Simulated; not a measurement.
# HfCo, PBEsol: a self-consistent calculation at fixed positions

Program: an electronic-structure code (development build), plane waves with its own PAW datasets. The cell is a known structure type with other elements put in, at an estimated volume. It was generated, and needn't be a real material.

## Input

Lengths are in Å, energies in eV and positions fractional. Keys for the starting density, mixing and convergence are left out.

```yaml
crystal:
  lattice:
    - [0.0, 2.33801, 2.33801]
    - [2.33801, 0.0, 2.33801]
    - [2.33801, 2.33801, 0.0]
  atoms:
    - { symbol: Hf, position: [0.0, 0.0, 0.0] }
    - { symbol: Co, position: [0.5, 0.5, 0.5] }
kpoints:
  mp_grid: { grid: [7, 7, 7], shift: [0.0, 0.0, 0.0] }
magnetization:
  spin_polarized: false
scf:
  occupations: { method: fermi_dirac }
  lower_state_search: "off"
hamiltonian:
  pseudopotentials: { kind: paw }
  xc: pbesol
basis:
  ecutwfc: 420
```

## Result

- Free energy: -20690.0533 eV per cell, -10345.0266 eV per atom (its zero depends on the PAW datasets)
- Energy extrapolated to zero smearing: -20690.0405 eV per cell
- Valence electrons: 43
- k-points at the start of the run: 20
- Spin: not polarised

Electrons near each atom are the smooth valence density's integral over a sphere (radii in Å: Hf 1.40, Co 1.39). The spheres may overlap, only waves up to 11 Å⁻¹ are summed, and the values aren't ionic charges.

| Atom | Electrons |
|---|---|
| Hf 1 | 24.76 |
| Co 2 | 17.87 |

Long-wave Fourier components of the smooth valence density, as the integral over the cell of the density times exp(-iG·r), in electrons:

| h k l | d, Å | Re | Im |
|---|---|---|---|
| 0 0 1 | 2.700 | 4.23 | 0.00 |
| 0 1 0 | 2.700 | 4.23 | 0.00 |
| 1 0 0 | 2.700 | 4.23 | 0.00 |
| 1 1 1 | 2.700 | 4.23 | 0.00 |
| 0 1 1 | 2.338 | 25.2 | 0.00 |
| 1 0 1 | 2.338 | 25.2 | 0.00 |
| 1 1 0 | 2.338 | 25.2 | 0.00 |
| 0 1 -1 | 1.653 | 17.2 | 0.00 |
| 1 0 -1 | 1.653 | 17.2 | 0.00 |
| 1 1 2 | 1.653 | 17.2 | 0.00 |
| 1 -1 0 | 1.653 | 17.2 | 0.00 |
| 1 2 1 | 1.653 | 17.2 | 0.00 |
| 2 1 1 | 1.653 | 17.2 | 0.00 |
| 0 1 2 | 1.410 | 0.35 | 0.00 |

This state isn't known to be the ground state. Spin polarisation was switched off, and a magnetic state may lie much lower.
